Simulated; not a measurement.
# ZnGeIn2, HSE06: a self-consistent calculation at fixed positions

Program: an electronic-structure code (development build), plane waves with its own PAW datasets. The cell is a known structure type with other elements put in, at an estimated volume, with no exact symmetry. It was generated, and needn't be a real material.

## Input

Lengths are in Å, energies in eV and positions fractional. Keys for the starting density, mixing and convergence are left out.

```yaml
crystal:
  lattice:
    - [0.03958864, 3.54378808, 3.60460984]
    - [3.62019035, -0.02863993, 3.67283841]
    - [3.57303746, 3.56486376, 0.01851296]
  atoms:
    - { symbol: Zn, position: [0.786699, 0.731636, 0.727836] }
    - { symbol: Ge, position: [0.509671, 0.468347, 0.459221] }
    - { symbol: In, position: [0.038278, 0.989932, 0.988347] }
    - { symbol: In, position: [0.239518, 0.226305, 0.264743] }
kpoints:
  mp_grid: { grid: [3, 3, 3], shift: [0, 0, 0] }
magnetization:
  spin_polarized: false
scf:
  occupations: { method: methfessel_paxton, width: 0.0284 }
hamiltonian:
  pseudopotentials: { kind: paw }
  xc: hse06
basis:
  ecutwfc: 420
```

## Result

The hybrid ran on the mesh above. Its free energy and density were then corrected to a 5×4×4 mesh, by adding the change that a PBE run showed between the two meshes.

- Free energy: -18817.1508 eV per cell, -4704.2877 eV per atom (its zero depends on the PAW datasets)
- Valence electrons: 52
- k-points at the start of the run: 14
- Spin: not polarised

Electrons near each atom are the smooth valence density's integral over a sphere (radii in Å: Zn 1.40, Ge 1.40, In 1.40). The spheres may overlap, only waves up to 11 Å⁻¹ are summed, and the values aren't ionic charges.

| Atom | Electrons |
|---|---|
| Zn 1 | 10.96 |
| Ge 2 | 12.58 |
| In 3 | 11.43 |
| In 4 | 11.38 |

Long-wave Fourier components of the smooth valence density, as its integral over the cell times exp(-iG·r), in electrons:

| h k l | d, Å | Re | Im |
|---|---|---|---|
| 0 1 0 | 4.202 | -1.23 | -1.34 |
| 1 1 1 | 4.158 | -1.87 | -5.65 |
| 0 0 1 | 4.130 | -3.63 | -1.92 |
| 1 0 0 | 4.098 | 0.84 | -1.50 |
| 1 1 0 | 3.628 | 1.39 | -0.88 |
| 0 1 1 | 3.576 | 0.51 | 3.02 |
| 1 0 1 | 3.568 | 1.08 | 1.69 |
| 1 2 1 | 2.578 | 27.7 | 7.46 |
| 0 1 -1 | 2.562 | 29.1 | 0.79 |
| 1 -1 0 | 2.528 | 27.9 | -7.21 |
| 2 1 1 | 2.527 | 27.8 | 0.30 |
| 1 1 2 | 2.524 | 27.1 | 6.44 |
| 1 0 -1 | 2.517 | 27.5 | -6.37 |
| 1 2 0 | 2.205 | -3.93 | -5.06 |

This state isn't known to be the ground state.
